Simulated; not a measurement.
# Bi4Fe4O12, PBE: a self-consistent calculation at fixed positions

Program: an electronic-structure code (development build), plane waves with its own PAW datasets. The cell is a crystal's, with a point defect. It was generated, and needn't be a real material.

## Input

Lengths are in Å, energies in eV and positions fractional. Keys for the starting density, mixing and convergence are left out.

```yaml
crystal:
  lattice:
    - [5.31123, 2.770664, -4.560087]
    - [-2.8859, 4.697396, 0.099281]
    - [2.607422, 1.500042, 4.581848]
  atoms:
    - { symbol: Bi, position: [0.50254, 0.487827, 0.493249] }
    - { symbol: Fe, position: [0.99651, 0.005247, 0.999785] }
    - { symbol: Bi, position: [0.504286, 0.997081, 0.015502] }
    - { symbol: Bi, position: [0.004531, 0.497709, 0.515384] }
    - { symbol: Fe, position: [0.271021, 0.502597, 0.925806] }
    - { symbol: Bi, position: [0.784453, 0.004528, 0.447194] }
    - { symbol: Fe, position: [0.270631, 0.989443, 0.429724] }
    - { symbol: Fe, position: [0.78543, 0.498205, 0.930197] }
    - { symbol: O, position: [0.276863, 0.801355, 0.14239] }
    - { symbol: O, position: [0.767437, 0.295194, 0.633174] }
    - { symbol: O, position: [0.039064, 0.434631, 0.898591] }
    - { symbol: O, position: [0.537726, 0.946768, 0.3962] }
    - { symbol: O, position: [0.333401, 0.263161, 0.197046] }
    - { symbol: O, position: [0.836864, 0.775171, 0.700153] }
    - { symbol: O, position: [0.036424, 0.06671, 0.408995] }
    - { symbol: O, position: [0.545097, 0.564484, 0.885598] }
    - { symbol: O, position: [0.345373, 0.242618, 0.705116] }
    - { symbol: O, position: [0.832792, 0.731365, 0.188569] }
    - { symbol: O, position: [0.281293, 0.697274, 0.61908] }
    - { symbol: O, position: [0.755436, 0.198802, 0.140573] }
kpoints:
  mp_grid: { grid: [3, 3, 4], shift: [0.0, 0.5, 0.5] }
magnetization:
  spin_polarized: false
scf:
  occupations: { method: fermi_dirac }
  lower_state_search: "off"
hamiltonian:
  pseudopotentials: { kind: paw }
  xc: pbe
total_charge: -1
basis:
  ecutwfc: 420
```

## Result

- Free energy: -74284.2574 eV per cell, -3714.2129 eV per atom (its zero depends on the PAW datasets)
- Energy extrapolated to zero smearing: -74283.9645 eV per cell
- Valence electrons: 197
- k-points at the start of the run: 18
- Spin: not polarised

Electrons near each atom are the smooth valence density's integral over a sphere (radii in Å: Bi 1.40, Fe 1.40, O 0.95). The spheres may overlap, only waves up to 11 Å⁻¹ are summed, and the values aren't ionic charges.

| Atom | Electrons |
|---|---|
| Bi 1 | 12.94 |
| Fe 2 | 15.18 |
| Bi 3 | 13.01 |
| Bi 4 | 12.91 |
| Fe 5 | 16.67 |
| Bi 6 | 14.28 |
| Fe 7 | 16.72 |
| Fe 8 | 16.70 |
| O 9 | 5.72 |
| O 10 | 5.89 |
| O 11 | 5.78 |
| O 12 | 5.92 |
| O 13 | 5.69 |
| O 14 | 5.81 |
| O 15 | 5.82 |
| O 16 | 5.73 |
| O 17 | 5.70 |
| O 18 | 5.71 |
| O 19 | 5.73 |
| O 20 | 5.79 |

Long-wave Fourier components of the smooth valence density, as its integral over the cell times exp(-iG·r), in electrons:

| h k l | d, Å | Re | Im |
|---|---|---|---|
| 1 0 0 | 7.493 | 2.51 | -1.20 |
| 0 1 0 | 5.502 | 0.23 | -1.25 |
| 0 0 1 | 5.468 | 3.40 | 2.01 |
| 1 -1 0 | 4.583 | 0.53 | -1.79 |
| 1 0 -1 | 4.572 | 5.75 | 0.35 |
| 1 1 0 | 4.300 | 3.64 | -1.27 |
| 1 0 1 | 4.276 | 1.10 | 6.51 |
| 0 1 -1 | 3.889 | -13.6 | 35.5 |
| 0 1 1 | 3.868 | -12.7 | -34.8 |
| 2 0 0 | 3.747 | -14.0 | 28.3 |
| 1 -1 -1 | 3.581 | 6.27 | 1.70 |
| 1 1 -1 | 3.455 | 2.10 | 2.69 |
| 1 -1 1 | 3.448 | -0.02 | 4.54 |
| 1 1 1 | 3.309 | -3.41 | 1.82 |

This state isn't known to be the ground state.
